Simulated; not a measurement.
# Eu8Ir2, a composed functional: a self-consistent calculation at fixed positions

Program: an electronic-structure code (development build), plane waves with its own PAW datasets. The cell is disordered. It was generated, and needn't be a real material.

## Input

Lengths are in Å, energies in eV and positions fractional. Keys for the starting density, mixing and convergence are left out.

```yaml
crystal:
  lattice:
    - [7.90067, 0.044661, -0.484217]
    - [0.713989, 7.867043, 0.040068]
    - [0.710161, -1.013779, 6.645274]
  atoms:
    - { symbol: Eu, position: [0.90791, 0.514587, 0.850616] }
    - { symbol: Eu, position: [0.672071, 0.725466, 0.454335] }
    - { symbol: Eu, position: [0.173306, 0.104309, 0.990644] }
    - { symbol: Eu, position: [0.4125, 0.210821, 0.450901] }
    - { symbol: Eu, position: [0.896525, 0.097797, 0.580532] }
    - { symbol: Eu, position: [0.522166, 0.354585, 0.978455] }
    - { symbol: Eu, position: [0.61726, 0.898696, 0.988146] }
    - { symbol: Eu, position: [0.293277, 0.676406, 0.730558] }
    - { symbol: Ir, position: [0.155568, 0.484721, 0.253161] }
    - { symbol: Ir, position: [0.992787, 0.817073, 0.189528] }
kpoints:
  mp_grid: { grid: [3, 3, 3], shift: [0.5, 0.5, 0.0] }
magnetization:
  spin_polarized: false
scf:
  occupations: { method: fermi_dirac }
  lower_state_search: "off"
hamiltonian:
  pseudopotentials: { kind: paw }
  xc:
    exchange: { pbe: { weight: 1.0, kappa: 1.014, mu: 0.2234 } }
    correlation: pbe
basis:
  ecutwfc: 420
```

## Result

- Free energy: -94040.0493 eV per cell, -9404.0049 eV per atom (its zero depends on the PAW datasets)
- Energy extrapolated to zero smearing: -94036.4959 eV per cell
- Valence electrons: 170
- k-points at the start of the run: 14
- Spin: not polarised

Electrons near each atom are the smooth valence density's integral over a sphere (radii in Å: Eu 1.40, Ir 1.40). The spheres may overlap, only waves up to 11 Å⁻¹ are summed, and the values aren't ionic charges.

| Atom | Electrons |
|---|---|
| Eu 1 | 14.70 |
| Eu 2 | 14.68 |
| Eu 3 | 14.69 |
| Eu 4 | 14.66 |
| Eu 5 | 14.67 |
| Eu 6 | 14.71 |
| Eu 7 | 14.70 |
| Eu 8 | 14.69 |
| Ir 9 | 15.52 |
| Ir 10 | 15.60 |

Long-wave Fourier components of the smooth valence density, as its integral over the cell times exp(-iG·r), in electrons:

| h k l | d, Å | Re | Im |
|---|---|---|---|
| 1 0 0 | 7.866 | 5.75 | -5.10 |
| 0 1 0 | 7.786 | -2.30 | 7.03 |
| 0 0 1 | 6.687 | 15.3 | -0.51 |
| 1 1 0 | 5.841 | -16.3 | 20.5 |
| 0 1 -1 | 5.465 | -4.82 | 2.67 |
| 1 -1 0 | 5.270 | 16.4 | 0.83 |
| 1 0 1 | 5.246 | -4.37 | -13.9 |
| 1 0 -1 | 4.956 | 10.0 | 0.96 |
| 0 1 1 | 4.755 | 0.36 | -2.96 |
| 1 1 -1 | 4.541 | -28.9 | -22.6 |
| 1 -1 1 | 4.436 | -14.2 | -34.9 |
| 1 1 1 | 4.269 | 18.9 | 15.3 |
| 2 0 0 | 3.933 | 9.92 | -5.90 |
| 1 -1 -1 | 3.895 | 3.02 | 0.63 |

This state isn't known to be the ground state.
